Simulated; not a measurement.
# H8Na2Cl2, r2SCAN: a self-consistent calculation at fixed positions

Program: an electronic-structure code (development build), plane waves with its own PAW datasets. The cell is a known structure type with other elements put in, then strained and with its atoms displaced. It was generated, and needn't be a real material.

## Input

Lengths are in Å, energies in eV and positions fractional. Keys for the starting density, mixing and convergence are left out.

```yaml
crystal:
  lattice:
    - [3.826669, 3.535778, -0.203109]
    - [3.751062, -3.453539, -0.059417]
    - [0.263336, 0.15678, -7.345709]
  atoms:
    - { symbol: H, position: [0.173511, 0.200001, 0.744006] }
    - { symbol: H, position: [0.822746, 0.787856, 0.24516] }
    - { symbol: H, position: [0.210309, 0.169752, 0.254442] }
    - { symbol: H, position: [0.800846, 0.830233, 0.753375] }
    - { symbol: H, position: [0.70497, 0.310035, 0.561494] }
    - { symbol: H, position: [0.298627, 0.690241, 0.072532] }
    - { symbol: H, position: [0.311774, 0.686175, 0.422079] }
    - { symbol: H, position: [0.701236, 0.311575, 0.925115] }
    - { symbol: Na, position: [0.34476, 0.643049, 0.751377] }
    - { symbol: Na, position: [0.638911, 0.359552, 0.246249] }
    - { symbol: Cl, position: [0.843221, 0.16528, 0.748263] }
    - { symbol: Cl, position: [0.158604, 0.835285, 0.251784] }
kpoints:
  mp_grid: { grid: [4, 4, 3], shift: [0.5, 0.5, 0.0] }
magnetization:
  spin_polarized: false
scf:
  occupations: { method: fermi_dirac, width: 0.0243 }
  lower_state_search: "off"
hamiltonian:
  pseudopotentials: { kind: paw }
  xc: r2scan
basis:
  ecutwfc: 500
```

## Result

- Free energy: -5257.7462 eV per cell, -438.1455 eV per atom (its zero depends on the PAW datasets)
- Energy extrapolated to zero smearing: -5257.7433 eV per cell
- Valence electrons: 40
- k-points at the start of the run: 24
- Spin: not polarised

Electrons near each atom are the smooth valence density's integral over a sphere (radii in Å: H 0.66, Na 1.40, Cl 1.28). The spheres may overlap, only waves up to 11 Å⁻¹ are summed, and the values aren't ionic charges.

| Atom | Electrons |
|---|---|
| H 1 | 0.55 |
| H 2 | 0.54 |
| H 3 | 0.54 |
| H 4 | 0.54 |
| H 5 | 0.54 |
| H 6 | 0.55 |
| H 7 | 0.54 |
| H 8 | 0.55 |
| Na 9 | 8.18 |
| Na 10 | 8.21 |
| Cl 11 | 6.19 |
| Cl 12 | 6.19 |

Long-wave Fourier components of the smooth valence density, as its integral over the cell times exp(-iG·r), in electrons:

| h k l | d, Å | Re | Im |
|---|---|---|---|
| 0 0 1 | 7.328 | 0.06 | -0.10 |
| 1 0 0 | 5.181 | -3.53 | -0.46 |
| 0 1 0 | 5.082 | -4.55 | 0.08 |
| 1 0 1 | 4.395 | 2.28 | 0.87 |
| 0 1 1 | 4.210 | -2.13 | 0.26 |
| 0 1 -1 | 4.143 | 1.82 | -0.08 |
| 1 0 -1 | 4.083 | -2.79 | -0.68 |
| 1 1 0 | 3.781 | 23.6 | 0.47 |
| 0 0 2 | 3.664 | -23.7 | -0.11 |
| 1 -1 0 | 3.492 | -5.81 | -0.25 |
| 1 1 1 | 3.460 | 0.01 | 0.14 |
| 1 1 -1 | 3.269 | 0.16 | 0.11 |
| 1 -1 1 | 3.203 | -19.5 | -0.85 |
| 1 0 2 | 3.108 | 3.06 | 0.60 |

This state isn't known to be the ground state.
